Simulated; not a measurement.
# Co2BeGa, PBE: a self-consistent calculation at fixed positions

Program: an electronic-structure code (development build), plane waves with its own PAW datasets. The cell is a known structure type with other elements put in, then strained and with its atoms displaced. It was generated, and needn't be a real material.

## Input

Lengths are in Å, energies in eV and positions fractional. Keys for the starting density, mixing and convergence are left out.

```yaml
crystal:
  lattice:
    - [-0.091112, 2.869954, 2.851592]
    - [2.816552, -0.052503, 2.812982]
    - [2.789894, 2.804686, -0.025844]
  atoms:
    - { symbol: Co, position: [0.211119, 0.257502, 0.286861] }
    - { symbol: Co, position: [0.696988, 0.787573, 0.738016] }
    - { symbol: Be, position: [0.527897, 0.450576, 0.543291] }
    - { symbol: Ga, position: [0.950829, 0.924096, 0.089523] }
kpoints:
  mp_grid: { grid: [5, 5, 6], shift: [0.5, 0.5, 0.5] }
magnetization:
  spin_polarized: false
scf:
  occupations: { method: methfessel_paxton, width: 0.156 }
  lower_state_search: "off"
hamiltonian:
  pseudopotentials: { kind: paw }
  xc: pbe
basis:
  ecutwfc: 420
```

## Result

- Free energy: -14128.0500 eV per cell, -3532.0125 eV per atom (its zero depends on the PAW datasets)
- Energy extrapolated to zero smearing: -14128.0523 eV per cell
- Valence electrons: 49
- k-points at the start of the run: 75
- Spin: not polarised

Electrons near each atom are the smooth valence density's integral over a sphere (radii in Å: Co 1.39, Be 1.31, Ga 1.40). The spheres may overlap, only waves up to 11 Å⁻¹ are summed, and the values aren't ionic charges.

| Atom | Electrons |
|---|---|
| Co 1 | 16.79 |
| Co 2 | 16.91 |
| Be 3 | 2.05 |
| Ga 4 | 12.67 |

Long-wave Fourier components of the smooth valence density, as its integral over the cell times exp(-iG·r), in electrons:

| h k l | d, Å | Re | Im |
|---|---|---|---|
| 1 0 0 | 3.369 | 7.32 | 2.75 |
| 0 1 0 | 3.308 | 10.3 | 3.81 |
| 0 0 1 | 3.268 | 3.29 | -4.56 |
| 1 1 1 | 3.228 | 11.3 | 2.38 |
| 1 0 1 | 2.862 | -14.6 | -7.60 |
| 0 1 1 | 2.846 | -14.6 | 4.64 |
| 1 1 0 | 2.845 | -17.6 | 2.78 |
| 1 -1 0 | 2.061 | 24.6 | 6.86 |
| 1 0 -1 | 2.035 | 22.5 | 12.3 |
| 2 1 1 | 2.021 | 23.9 | 10.2 |
| 0 1 -1 | 2.014 | 22.1 | 4.82 |
| 1 2 1 | 1.990 | 24.2 | 3.06 |
| 1 1 2 | 1.978 | 24.7 | -2.47 |
| 2 0 1 | 1.749 | 9.80 | 2.26 |

This state isn't known to be the ground state.
